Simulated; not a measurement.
# Pr2C2Cl2, PBE +U: a self-consistent calculation at fixed positions

Program: an electronic-structure code (development build), plane waves with its own PAW datasets. The cell is a known structure type with other elements put in, then strained and with its atoms displaced. It was generated, and needn't be a real material.

## Input

Lengths are in Å, energies in eV and positions fractional. Keys for the starting density, mixing and convergence are left out.

```yaml
crystal:
  lattice:
    - [4.012604, -0.010846, 0.008785]
    - [-0.010846, 4.002251, 0.011771]
    - [0.016129, 0.021611, 7.356118]
  atoms:
    - { symbol: Pr, position: [0.230075, 0.244465, 0.146953], spin: 2.0 }
    - { symbol: Pr, position: [0.74697, 0.716034, 0.84924], spin: -2.0 }
    - { symbol: C, position: [0.722776, 0.232443, 0.030231] }
    - { symbol: C, position: [0.209072, 0.73874, 0.990474] }
    - { symbol: Cl, position: [0.204278, 0.251453, 0.636121] }
    - { symbol: Cl, position: [0.762384, 0.724656, 0.337726] }
kpoints:
  mp_grid: { grid: [5, 5, 3], shift: [0.5, 0.5, 0.0] }
magnetization:
  spin_polarized: true
scf:
  occupations: { method: fermi_dirac }
hamiltonian:
  pseudopotentials: { kind: paw }
  xc: pbe
  hubbard: { projectors: atomic, sites: [{ species: Pr, l: f, u_eff: 4.26 }] }
basis:
  ecutwfc: 420
```

## Result

- Free energy: -16528.8787 eV per cell, -2754.8131 eV per atom (its zero depends on the PAW datasets)
- Energy extrapolated to zero smearing: -16528.8249 eV per cell
- Valence electrons: 48
- k-points at the start of the run: 38
- Spin: collinear
- Total spin moment of the cell: about 0.1 μB

Electrons near each atom are the smooth valence density's integral over a sphere (radii in Å: Pr 1.40, C 1.06, Cl 1.28). The spheres may overlap, only waves up to 11 Å⁻¹ are summed, and the values aren't ionic charges. The spin moments are the program's own, from other spheres that don't overlap.

| Atom | Electrons | Spin moment, μB |
|---|---|---|
| Pr 1 | 10.83 | 1.69 |
| Pr 2 | 10.70 | -1.72 |
| C 3 | 3.76 | 0.11 |
| C 4 | 3.79 | -0.03 |
| Cl 5 | 6.18 | 0.01 |
| Cl 6 | 6.19 | 0.01 |

Long-wave Fourier components of the smooth valence density, as its integral over the cell times exp(-iG·r), in electrons:

| h k l | d, Å | Re | Im |
|---|---|---|---|
| 0 0 1 | 7.356 | 13.0 | -0.94 |
| 1 0 0 | 4.013 | 2.85 | 0.26 |
| 0 1 0 | 4.002 | -2.08 | -0.22 |
| 0 0 2 | 3.678 | -1.08 | -1.27 |
| 1 0 1 | 3.529 | -3.74 | 0.32 |
| 0 1 1 | 3.524 | -4.91 | -0.43 |
| 1 0 -1 | 3.516 | 3.16 | 0.36 |
| 0 1 -1 | 3.507 | 4.41 | 1.32 |
| 1 -1 0 | 2.841 | 12.0 | -0.91 |
| 1 1 0 | 2.826 | -12.0 | -1.79 |
| 1 0 2 | 2.717 | -13.9 | -2.39 |
| 0 1 2 | 2.716 | -15.3 | -2.58 |
| 1 0 -2 | 2.705 | 13.5 | -0.17 |
| 0 1 -2 | 2.700 | 16.2 | 0.68 |

This state isn't known to be the ground state. An open f shell has many self-consistent states, and a run often ends in a higher one.
